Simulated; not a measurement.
# Si6Lu3Pt6, PBE: a self-consistent calculation at fixed positions

Program: an electronic-structure code (development build), plane waves with its own PAW datasets. The cell is a slab in vacuum. It was generated, and needn't be a real material.

## Input

Lengths are in Å, energies in eV and positions fractional. Keys for the starting density, mixing and convergence are left out.

```yaml
crystal:
  lattice:
    - [5.767193, 0.0, 0.0]
    - [1.466887, 3.842427, 0.0]
    - [0.0, 0.0, 19.687068]
  atoms:
    - { symbol: Si, position: [0.538808, 0.157169, 0.164234] }
    - { symbol: Si, position: [0.871717, 0.094833, 0.359979] }
    - { symbol: Si, position: [0.120855, 0.962017, 0.562738] }
    - { symbol: Si, position: [0.7147, 0.640087, 0.030958] }
    - { symbol: Si, position: [0.132548, 0.448896, 0.222498] }
    - { symbol: Si, position: [0.334796, 0.315389, 0.40979] }
    - { symbol: Lu, position: [0.159303, 0.928543, 0.096851] }
    - { symbol: Lu, position: [0.424059, 0.812596, 0.292234] }
    - { symbol: Lu, position: [0.713382, 0.628296, 0.479177] }
    - { symbol: Pt, position: [0.695705, 0.663503, 0.148443] }
    - { symbol: Pt, position: [0.002441, 0.517872, 0.332588] }
    - { symbol: Pt, position: [0.306096, 0.338934, 0.532365] }
    - { symbol: Pt, position: [0.59228, 0.181776, 0.049072] }
    - { symbol: Pt, position: [0.872102, 0.08398, 0.233084] }
    - { symbol: Pt, position: [0.158605, 0.941712, 0.432114] }
kpoints:
  mp_grid: { grid: [4, 5, 1], shift: [0.5, 0.5, 0.0] }
magnetization:
  spin_polarized: false
scf:
  occupations: { method: fermi_dirac }
  lower_state_search: "off"
hamiltonian:
  pseudopotentials: { kind: paw }
  xc: pbe
basis:
  ecutwfc: 420
```

## Result

- Free energy: -123154.7952 eV per cell, -8210.3197 eV per atom (its zero depends on the PAW datasets)
- Energy extrapolated to zero smearing: -123154.6893 eV per cell
- Valence electrons: 207
- k-points at the start of the run: 10
- Spin: not polarised

Electrons near each atom are the smooth valence density's integral over a sphere (radii in Å: Si 1.40, Lu 1.40, Pt 1.40). The spheres may overlap, only waves up to 11 Å⁻¹ are summed, and the values aren't ionic charges.

| Atom | Electrons |
|---|---|
| Si 1 | 5.18 |
| Si 2 | 4.58 |
| Si 3 | 3.40 |
| Si 4 | 4.13 |
| Si 5 | 3.83 |
| Si 6 | 4.14 |
| Lu 7 | 22.70 |
| Lu 8 | 22.83 |
| Lu 9 | 22.67 |
| Pt 10 | 17.62 |
| Pt 11 | 17.62 |
| Pt 12 | 17.15 |
| Pt 13 | 17.43 |
| Pt 14 | 17.32 |
| Pt 15 | 17.61 |

Long-wave Fourier components of the smooth valence density, as its integral over the cell times exp(-iG·r), in electrons:

| h k l | d, Å | Re | Im |
|---|---|---|---|
| 0 0 1 | 19.687 | -26.6 | -109 |
| 0 0 2 | 9.844 | 22.8 | -14.6 |
| 0 0 3 | 6.562 | -22.7 | -24.4 |
| 1 0 0 | 5.388 | -0.70 | -1.79 |
| 1 0 1 | 5.197 | -2.72 | 7.86 |
| 1 0 -1 | 5.197 | -12.7 | 21.7 |
| 0 0 4 | 4.922 | 17.9 | -29.7 |
| 1 0 2 | 4.726 | -3.62 | 4.75 |
| 1 0 -2 | 4.726 | -17.1 | -14.9 |
| 1 0 3 | 4.164 | -2.17 | -21.6 |
| 1 0 -3 | 4.164 | 2.33 | -5.96 |
| 0 0 5 | 3.937 | -47.9 | -16.7 |
| 1 1 0 | 3.843 | 2.28 | -32.7 |
| 0 1 0 | 3.842 | 14.5 | 24.8 |

This state isn't known to be the ground state.
